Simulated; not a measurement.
# HoSb, PBE: a self-consistent calculation at fixed positions

Program: an electronic-structure code (development build), plane waves with its own PAW datasets. The cell is a known structure type with other elements put in, then strained and with its atoms displaced. It was generated, and needn't be a real material.

## Input

Lengths are in Å, energies in eV and positions fractional. Keys for the starting density, mixing and convergence are left out.

```yaml
crystal:
  lattice:
    - [-0.07675, 3.204328, 3.005039]
    - [3.147022, -0.039719, 2.968007]
    - [3.237483, 3.257758, -0.130179]
  atoms:
    - { symbol: Ho, position: [0.934869, 0.002279, 0.049413] }
    - { symbol: Sb, position: [0.485323, 0.500466, 0.499201] }
kpoints:
  mp_grid: { grid: [5, 5, 5], shift: [0.0, 0.0, 0.0] }
magnetization:
  spin_polarized: false
scf:
  occupations: { method: fermi_dirac, width: 0.1073 }
  lower_state_search: "off"
hamiltonian:
  pseudopotentials: { kind: paw }
  xc: pbe
basis:
  ecutwfc: 420
```

## Result

- Free energy: -17803.3367 eV per cell, -8901.6684 eV per atom (its zero depends on the PAW datasets)
- Energy extrapolated to zero smearing: -17802.9586 eV per cell
- Valence electrons: 36
- k-points at the start of the run: 63
- Spin: not polarised

Electrons near each atom are the smooth valence density's integral over a sphere (radii in Å: Ho 1.40, Sb 1.40). The spheres may overlap, only waves up to 11 Å⁻¹ are summed, and the values aren't ionic charges.

| Atom | Electrons |
|---|---|
| Ho 1 | 18.87 |
| Sb 2 | 13.23 |

Long-wave Fourier components of the smooth valence density, as its integral over the cell times exp(-iG·r), in electrons:

| h k l | d, Å | Re | Im |
|---|---|---|---|
| 0 0 1 | 3.772 | 4.17 | -4.80 |
| 1 0 0 | 3.688 | 3.66 | 5.15 |
| 0 1 0 | 3.628 | 4.87 | -0.18 |
| 1 1 1 | 3.566 | 4.85 | 0.31 |
| 1 0 1 | 3.250 | 23.6 | 2.33 |
| 0 1 1 | 3.227 | 22.9 | -4.50 |
| 1 1 0 | 3.047 | 21.5 | 6.04 |
| 1 1 2 | 2.293 | 17.5 | -1.78 |
| 1 -1 0 | 2.286 | 16.7 | 5.14 |
| 1 0 -1 | 2.277 | 14.9 | 7.74 |
| 0 1 -1 | 2.256 | 17.0 | 3.08 |
| 2 1 1 | 2.191 | 15.6 | 6.15 |
| 1 2 1 | 2.159 | 16.6 | 1.30 |
| 1 0 2 | 1.975 | 3.45 | -2.58 |

This state isn't known to be the ground state.
